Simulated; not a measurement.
# HfOs, r2SCAN: a self-consistent calculation at fixed positions

Program: an electronic-structure code (development build), plane waves with its own PAW datasets. The cell is a known structure type with other elements put in, then strained and with its atoms displaced. It was generated, and needn't be a real material.

## Input

Lengths are in Å, energies in eV and positions fractional. Keys for the starting density, mixing and convergence are left out.

```yaml
crystal:
  lattice:
    - [3.128123, -0.005877, -0.000683]
    - [-0.005877, 3.141745, -0.014363]
    - [-0.000683, -0.014363, 3.160319]
  atoms:
    - { symbol: Hf, position: [0.978881, 0.975925, 0.96204] }
    - { symbol: Os, position: [0.485564, 0.493701, 0.471451] }
kpoints:
  mp_grid: { grid: [6, 6, 6], shift: [0.5, 0.0, 0.0] }
magnetization:
  spin_polarized: false
scf:
  occupations: { method: fermi_dirac, width: 0.0809 }
  lower_state_search: "off"
hamiltonian:
  pseudopotentials: { kind: paw }
  xc: r2scan
basis:
  ecutwfc: 500
```

## Result

- Free energy: -27131.9636 eV per cell, -13565.9818 eV per atom (its zero depends on the PAW datasets)
- Energy extrapolated to zero smearing: -27131.9613 eV per cell
- Valence electrons: 42
- k-points at the start of the run: 108
- Spin: not polarised

Electrons near each atom are the smooth valence density's integral over a sphere (radii in Å: Hf 1.40, Os 1.40). The spheres may overlap, only waves up to 11 Å⁻¹ are summed, and the values aren't ionic charges.

| Atom | Electrons |
|---|---|
| Hf 1 | 24.49 |
| Os 2 | 15.20 |

Long-wave Fourier components of the smooth valence density, as its integral over the cell times exp(-iG·r), in electrons:

| h k l | d, Å | Re | Im |
|---|---|---|---|
| 0 0 1 | 3.160 | 8.05 | 2.55 |
| 0 1 0 | 3.142 | 8.20 | 2.34 |
| 1 0 0 | 3.128 | 8.29 | 1.52 |
| 0 1 -1 | 2.238 | 19.8 | -2.06 |
| 1 0 -1 | 2.224 | 19.6 | -1.98 |
| 1 0 1 | 2.223 | 18.6 | 6.56 |
| 1 -1 0 | 2.221 | 19.7 | 0.06 |
| 0 1 1 | 2.218 | 18.5 | 6.48 |
| 1 1 0 | 2.212 | 19.0 | 4.58 |
| 1 -1 1 | 1.822 | 6.48 | 1.40 |
| 1 1 -1 | 1.818 | 6.61 | 0.69 |
| 1 -1 -1 | 1.812 | 6.28 | -2.19 |
| 1 1 1 | 1.807 | 5.36 | 4.07 |
| 0 0 2 | 1.580 | 10.4 | 4.98 |

This state isn't known to be the ground state.
